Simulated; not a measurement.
# Co2O6BaPr, a composed functional: a self-consistent calculation at fixed positions

Program: an electronic-structure code (development build), plane waves with its own PAW datasets. The cell is a slab in vacuum. It was generated, and needn't be a real material.

## Input

Lengths are in Å, energies in eV and positions fractional. Keys for the starting density, mixing and convergence are left out.

```yaml
crystal:
  lattice:
    - [3.816275, 0.0, 0.0]
    - [0.418071, 7.529138, 0.0]
    - [0.0, 0.0, 19.09894423]
  atoms:
    - { symbol: Co, position: [0.477526, 0.764709, 0.44505078] }
    - { symbol: Co, position: [0.479646, 0.248837, 0.45367839] }
    - { symbol: O, position: [0.488567, 0.744088, 0.54630647] }
    - { symbol: O, position: [0.057851, 0.775128, 0.45088708] }
    - { symbol: O, position: [0.45482, 0.204859, 0.55494922] }
    - { symbol: O, position: [0.014515, 0.212186, 0.44711359] }
    - { symbol: Ba, position: [0.96205, 0.967292, 0.55137565] }
    - { symbol: Pr, position: [0.970396, 0.460623, 0.54527506] }
    - { symbol: O, position: [0.492366, 0.989325, 0.45209417] }
    - { symbol: O, position: [0.508604, 0.484733, 0.44989127] }
kpoints:
  mp_grid: { grid: [5, 3, 1], shift: [0.0, 0.0, 0.0] }
magnetization:
  spin_polarized: false
scf:
  occupations: { method: gaussian, width: 0.0172 }
  lower_state_search: "off"
hamiltonian:
  pseudopotentials: { kind: paw }
  xc: { exchange: { pbe: 0.71, b88: 0.29 }, correlation: vwn5 }
efield:
  axis: 3
  dipole_correction: true
  amplitude: 0.08
basis:
  ecutwfc: 420
```

## Result

- Free energy: -26798.7714 eV per cell, -2679.8771 eV per atom (its zero depends on the PAW datasets)
- Energy extrapolated to zero smearing: -26798.7679 eV per cell
- Valence electrons: 93
- k-points at the start of the run: 8
- Spin: not polarised

Electrons near each atom are the smooth valence density's integral over a sphere (radii in Å: Co 1.39, O 0.95, Ba 1.40, Pr 1.40). The spheres may overlap, only waves up to 11 Å⁻¹ are summed, and the values aren't ionic charges.

| Atom | Electrons |
|---|---|
| Co 1 | 18.19 |
| Co 2 | 17.55 |
| O 3 | 5.62 |
| O 4 | 5.78 |
| O 5 | 5.61 |
| O 6 | 5.61 |
| Ba 7 | 7.56 |
| Pr 8 | 10.32 |
| O 9 | 5.71 |
| O 10 | 5.64 |

Long-wave Fourier components of the smooth valence density, as its integral over the cell times exp(-iG·r), in electrons:

| h k l | d, Å | Re | Im |
|---|---|---|---|
| 0 0 1 | 19.099 | -87.4 | -7.72 |
| 0 0 2 | 9.550 | 71.7 | 14.7 |
| 0 1 0 | 7.529 | 2.76 | -1.01 |
| 0 1 1 | 7.005 | -1.40 | 0.01 |
| 0 1 -1 | 7.005 | -3.53 | 2.15 |
| 0 0 3 | 6.366 | -49.2 | -20.3 |
| 0 1 2 | 5.912 | -0.12 | 0.82 |
| 0 1 -2 | 5.912 | 3.45 | -3.38 |
| 0 1 3 | 4.861 | 1.34 | -1.46 |
| 0 1 -3 | 4.861 | -2.49 | 4.58 |
| 0 0 4 | 4.775 | 24.0 | 23.8 |
| 0 1 4 | 4.032 | -1.92 | 1.91 |
| 0 1 -4 | 4.032 | 0.85 | -5.57 |
| 0 0 5 | 3.820 | -0.02 | -24.6 |

This state isn't known to be the ground state.
